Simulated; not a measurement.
# O8Na6Si2, a composed functional: a self-consistent calculation at fixed positions

Program: an electronic-structure code (development build), plane waves with its own PAW datasets. The cell is a known structure type with other elements put in, at an estimated volume. It was generated, and needn't be a real material.

## Input

Lengths are in Å, energies in eV and positions fractional. Keys for the starting density, mixing and convergence are left out.

```yaml
crystal:
  lattice:
    - [5.588152, 0.0, 0.0]
    - [0.0, 6.359596, 0.0]
    - [-1.735413, 0.0, 4.927969]
  atoms:
    - { symbol: O, position: [0.232, 0.342, 0.471] }
    - { symbol: O, position: [0.768, 0.342, 0.029] }
    - { symbol: O, position: [0.768, 0.658, 0.529] }
    - { symbol: O, position: [0.232, 0.658, 0.971] }
    - { symbol: Na, position: [0.5, 0.394, 0.25] }
    - { symbol: Na, position: [0.5, 0.606, 0.75] }
    - { symbol: Si, position: [0.0, 0.136, 0.25] }
    - { symbol: Si, position: [0.0, 0.864, 0.75] }
    - { symbol: O, position: [0.203, 0.103, 0.0] }
    - { symbol: O, position: [0.797, 0.103, 0.5] }
    - { symbol: O, position: [0.797, 0.897, 0.0] }
    - { symbol: O, position: [0.203, 0.897, 0.5] }
    - { symbol: Na, position: [0.5, 0.874, 0.25] }
    - { symbol: Na, position: [0.5, 0.126, 0.75] }
    - { symbol: Na, position: [0.0, 0.619, 0.25] }
    - { symbol: Na, position: [0.0, 0.381, 0.75] }
kpoints:
  mp_grid: { grid: [4, 3, 4], shift: [0.5, 0.0, 0.5] }
magnetization:
  spin_polarized: false
scf:
  occupations: { method: fermi_dirac }
  lower_state_search: "off"
hamiltonian:
  pseudopotentials: { kind: paw }
  xc: { exchange: r2scan, correlation: pbe }
basis:
  ecutwfc: 500
```

## Result

- Free energy: -14765.6256 eV per cell, -922.8516 eV per atom (its zero depends on the PAW datasets)
- Energy extrapolated to zero smearing: -14765.3987 eV per cell
- Valence electrons: 110
- k-points at the start of the run: 16
- Spin: not polarised

Electrons near each atom are the smooth valence density's integral over a sphere (radii in Å: O 0.95, Na 1.40, Si 1.40). The spheres may overlap, only waves up to 11 Å⁻¹ are summed, and the values aren't ionic charges.

| Atom | Electrons |
|---|---|
| O 1 | 5.67 |
| O 2 | 5.67 |
| O 3 | 5.67 |
| O 4 | 5.67 |
| Na 5 | 8.53 |
| Na 6 | 8.53 |
| Si 7 | 3.87 |
| Si 8 | 3.87 |
| O 9 | 5.66 |
| O 10 | 5.66 |
| O 11 | 5.66 |
| O 12 | 5.66 |
| Na 13 | 8.66 |
| Na 14 | 8.66 |
| Na 15 | 8.72 |
| Na 16 | 8.72 |

Long-wave Fourier components of the smooth valence density, as its integral over the cell times exp(-iG·r), in electrons:

| h k l | d, Å | Re | Im |
|---|---|---|---|
| 0 1 0 | 6.360 | -4.03 | 0.00 |
| 1 0 0 | 5.271 | -2.01 | 0.00 |
| 1 1 0 | 4.058 | -4.02 | 0.00 |
| 1 -1 0 | 4.058 | -4.02 | 0.00 |
| 0 1 1 | 3.895 | 5.92 | 0.00 |
| 0 1 -1 | 3.895 | -5.92 | 0.00 |
| 1 1 -1 | 3.620 | -1.08 | 0.00 |
| 1 -1 -1 | 3.620 | 1.08 | 0.00 |
| 0 2 0 | 3.180 | 1.23 | 0.00 |
| 1 1 1 | 2.801 | 10.7 | 0.00 |
| 1 -1 1 | 2.801 | -10.7 | 0.00 |
| 1 2 0 | 2.723 | -1.51 | 0.00 |
| 1 -2 0 | 2.723 | -1.51 | 0.00 |
| 0 2 1 | 2.672 | 14.1 | 0.00 |

This state isn't known to be the ground state.
